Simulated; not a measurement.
# NCH5, r2SCAN: a self-consistent calculation at fixed positions

Program: an electronic-structure code (development build), plane waves with its own PAW datasets. The system is an isolated atom, molecule or cluster in a periodic box.

## Input

Lengths are in Å, energies in eV and positions fractional. Keys for the starting density, mixing and convergence are left out.

```yaml
crystal:
  lattice:
    - [11.421871, 0.0, 0.0]
    - [0.0, 12.019288, 0.0]
    - [0.0, 0.0, 12.068477]
  atoms:
    - { symbol: "N", position: [0.498201313, 0.433817472, 0.51293659] }
    - { symbol: C, position: [0.485643748, 0.546467494, 0.477521298] }
    - { symbol: H, position: [0.571542869, 0.406211137, 0.483767033] }
    - { symbol: H, position: [0.511198898, 0.427721267, 0.595444505] }
    - { symbol: H, position: [0.427457861, 0.585646548, 0.543485942] }
    - { symbol: H, position: [0.572542139, 0.593788863, 0.506318009] }
    - { symbol: H, position: [0.459290157, 0.553103932, 0.404555495] }
kpoints:
  mp_grid: { grid: [1, 1, 1], shift: [0.0, 0.0, 0.0] }
magnetization:
  spin_polarized: false
scf:
  occupations: { method: fermi_dirac }
  lower_state_search: "off"
hamiltonian:
  pseudopotentials: { kind: paw }
  xc: r2scan
basis:
  ecutwfc: 500
```

## Result

- Free energy: -716.2171 eV per cell, -102.3167 eV per atom (its zero depends on the PAW datasets)
- Energy extrapolated to zero smearing: -716.2171 eV per cell
- Valence electrons: 14
- k-points at the start of the run: 1
- Spin: not polarised

Electrons near each atom are the smooth valence density's integral over a sphere (radii in Å: N 1.02, C 1.06, H 0.66). The spheres may overlap, only waves up to 11 Å⁻¹ are summed, and the values aren't ionic charges.

| Atom | Electrons |
|---|---|
| N 1 | 5.60 |
| C 2 | 4.80 |
| H 3 | 1.08 |
| H 4 | 0.99 |
| H 5 | 0.83 |
| H 6 | 0.78 |
| H 7 | 1.11 |

Long-wave Fourier components of the smooth valence density, as its integral over the cell times exp(-iG·r), in electrons:

| h k l | d, Å | Re | Im |
|---|---|---|---|
| 0 0 1 | 12.069 | -13.2 | 0.00 |
| 0 1 0 | 12.019 | -12.4 | -0.52 |
| 1 0 0 | 11.422 | -13.2 | -0.27 |
| 0 1 1 | 8.516 | 12.2 | 0.56 |
| 0 1 -1 | 8.516 | 11.2 | 0.48 |
| 1 0 1 | 8.296 | 12.4 | 0.22 |
| 1 0 -1 | 8.296 | 12.6 | 0.23 |
| 1 1 0 | 8.280 | 12.0 | 0.86 |
| 1 -1 0 | 8.280 | 11.4 | -0.29 |
| 1 1 1 | 6.827 | -11.7 | -0.86 |
| 1 1 -1 | 6.827 | -10.9 | -0.76 |
| 1 -1 1 | 6.827 | -10.2 | 0.30 |
| 1 -1 -1 | 6.827 | -11.4 | 0.36 |
| 0 0 2 | 6.034 | 11.2 | -0.04 |

This state isn't known to be the ground state.
